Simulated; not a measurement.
# Sb8Sr2Cu2, r2SCAN: a self-consistent calculation at fixed positions

Program: an electronic-structure code (development build), plane waves with its own PAW datasets. The cell is a known structure type with other elements put in, then strained and with its atoms displaced. It was generated, and needn't be a real material.

## Input

Lengths are in Å, energies in eV and positions fractional. Keys for the starting density, mixing and convergence are left out.

```yaml
crystal:
  lattice:
    - [5.285373, -0.06827, -0.092747]
    - [2.74924, -8.507958, -0.035482]
    - [0.115022, 0.008654, -6.718173]
  atoms:
    - { symbol: Sb, position: [0.933498, 0.136498, 0.969] }
    - { symbol: Sb, position: [0.065594, 0.857261, 0.459229] }
    - { symbol: Sb, position: [0.476924, 0.038915, 0.667208] }
    - { symbol: Sb, position: [0.513019, 0.957776, 0.166857] }
    - { symbol: Sb, position: [0.291741, 0.399256, 0.754921] }
    - { symbol: Sb, position: [0.687466, 0.60674, 0.263746] }
    - { symbol: Sb, position: [0.323916, 0.346141, 0.241705] }
    - { symbol: Sb, position: [0.678152, 0.652057, 0.752104] }
    - { symbol: Sr, position: [0.14194, 0.721334, 0.992874] }
    - { symbol: Sr, position: [0.872416, 0.269299, 0.503194] }
    - { symbol: Cu, position: [0.411634, 0.185426, 0.97565] }
    - { symbol: Cu, position: [0.591005, 0.817087, 0.471557] }
kpoints:
  mp_grid: { grid: [4, 2, 3], shift: [0.5, 0.5, 0.0] }
magnetization:
  spin_polarized: false
scf:
  occupations: { method: fermi_dirac, width: 0.02 }
  lower_state_search: "off"
hamiltonian:
  pseudopotentials: { kind: paw }
  xc: r2scan
basis:
  ecutwfc: 500
```

## Result

- Free energy: -72362.9712 eV per cell, -6030.2476 eV per atom (its zero depends on the PAW datasets)
- Energy extrapolated to zero smearing: -72362.9658 eV per cell
- Valence electrons: 178
- k-points at the start of the run: 12
- Spin: not polarised

Electrons near each atom are the smooth valence density's integral over a sphere (radii in Å: Sb 1.40, Sr 1.40, Cu 1.40). The spheres may overlap, only waves up to 11 Å⁻¹ are summed, and the values aren't ionic charges.

| Atom | Electrons |
|---|---|
| Sb 1 | 13.09 |
| Sb 2 | 13.10 |
| Sb 3 | 13.27 |
| Sb 4 | 13.26 |
| Sb 5 | 13.18 |
| Sb 6 | 13.22 |
| Sb 7 | 13.19 |
| Sb 8 | 13.15 |
| Sr 9 | 8.12 |
| Sr 10 | 8.10 |
| Cu 11 | 19.46 |
| Cu 12 | 19.51 |

Long-wave Fourier components of the smooth valence density, as its integral over the cell times exp(-iG·r), in electrons:

| h k l | d, Å | Re | Im |
|---|---|---|---|
| 0 1 0 | 8.472 | 18.6 | 0.76 |
| 0 0 1 | 6.715 | 0.41 | -0.64 |
| 0 1 -1 | 5.271 | -9.53 | -32.2 |
| 0 1 1 | 5.254 | 9.27 | -34.3 |
| 1 1 0 | 5.079 | -40.7 | -0.56 |
| 1 0 0 | 5.006 | -39.6 | -1.34 |
| 0 2 0 | 4.236 | -20.8 | -0.44 |
| 1 1 1 | 4.116 | -4.55 | 17.0 |
| 1 0 1 | 4.080 | 3.60 | -16.6 |
| 1 1 -1 | 3.989 | 5.64 | 18.8 |
| 1 0 -1 | 3.950 | -4.77 | -19.3 |
| 1 2 0 | 3.908 | 19.7 | -0.50 |
| 1 -1 0 | 3.809 | 19.4 | 1.45 |
| 0 2 -1 | 3.588 | -16.4 | -40.2 |

This state isn't known to be the ground state.
